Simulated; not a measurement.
# HoSi2Ru3, RPBE: a self-consistent calculation at fixed positions

Program: an electronic-structure code (development build), plane waves with its own PAW datasets. The cell is a known structure type with other elements put in, at an estimated volume. It was generated, and needn't be a real material.

## Input

Lengths are in Å, energies in eV and positions fractional. Keys for the starting density, mixing and convergence are left out.

```yaml
crystal:
  lattice:
    - [2.928611, 5.072499, 0.0]
    - [-2.928611, 5.072499, 0.0]
    - [0.0, 0.0, 3.232938]
  atoms:
    - { symbol: Ho, position: [0.0, 0.0, 0.0] }
    - { symbol: Si, position: [0.3333, 0.3334, 0.0] }
    - { symbol: Si, position: [0.6666, 0.6667, 0.0] }
    - { symbol: Ru, position: [0.5, 0.5, 0.5] }
    - { symbol: Ru, position: [0.5, 0.0, 0.5] }
    - { symbol: Ru, position: [0.0, 0.5, 0.5] }
kpoints:
  mp_grid: { grid: [4, 4, 6], shift: [0.0, 0.0, 0.5] }
magnetization:
  spin_polarized: false
scf:
  occupations: { method: fermi_dirac }
  lower_state_search: "off"
hamiltonian:
  pseudopotentials: { kind: paw }
  xc: rpbe
basis:
  ecutwfc: 420
```

## Result

- Free energy: -30267.2888 eV per cell, -5044.5481 eV per atom (its zero depends on the PAW datasets)
- Energy extrapolated to zero smearing: -30266.9043 eV per cell
- Valence electrons: 77
- k-points at the start of the run: 21
- Spin: not polarised

Electrons near each atom are the smooth valence density's integral over a sphere (radii in Å: Ho 1.40, Si 1.40, Ru 1.40). The spheres may overlap, only waves up to 11 Å⁻¹ are summed, and the values aren't ionic charges.

| Atom | Electrons |
|---|---|
| Ho 1 | 18.88 |
| Si 2 | 4.37 |
| Si 3 | 4.37 |
| Ru 4 | 15.51 |
| Ru 5 | 15.51 |
| Ru 6 | 15.51 |

Long-wave Fourier components of the smooth valence density, as the integral over the cell of the density times exp(-iG·r), in electrons:

| h k l | d, Å | Re | Im |
|---|---|---|---|
| 0 1 0 | 5.072 | 1.66 | 0.00 |
| 1 0 0 | 5.072 | 1.66 | 0.00 |
| 1 1 0 | 5.072 | 1.66 | 0.00 |
| 0 0 1 | 3.233 | -14.1 | 0.00 |
| 1 -1 0 | 2.929 | 5.70 | 0.00 |
| 1 2 0 | 2.929 | 5.70 | 0.00 |
| 2 1 0 | 2.929 | 5.70 | 0.00 |
| 0 1 1 | 2.726 | 20.7 | 0.00 |
| 0 1 -1 | 2.726 | 20.7 | 0.00 |
| 1 0 1 | 2.726 | 20.7 | 0.00 |
| 1 0 -1 | 2.726 | 20.7 | 0.00 |
| 1 1 1 | 2.726 | 20.7 | 0.00 |
| 1 1 -1 | 2.726 | 20.7 | 0.00 |
| 0 2 0 | 2.536 | 35.6 | 0.00 |

This state isn't known to be the ground state. Spin polarisation was switched off, and a magnetic state may lie much lower.
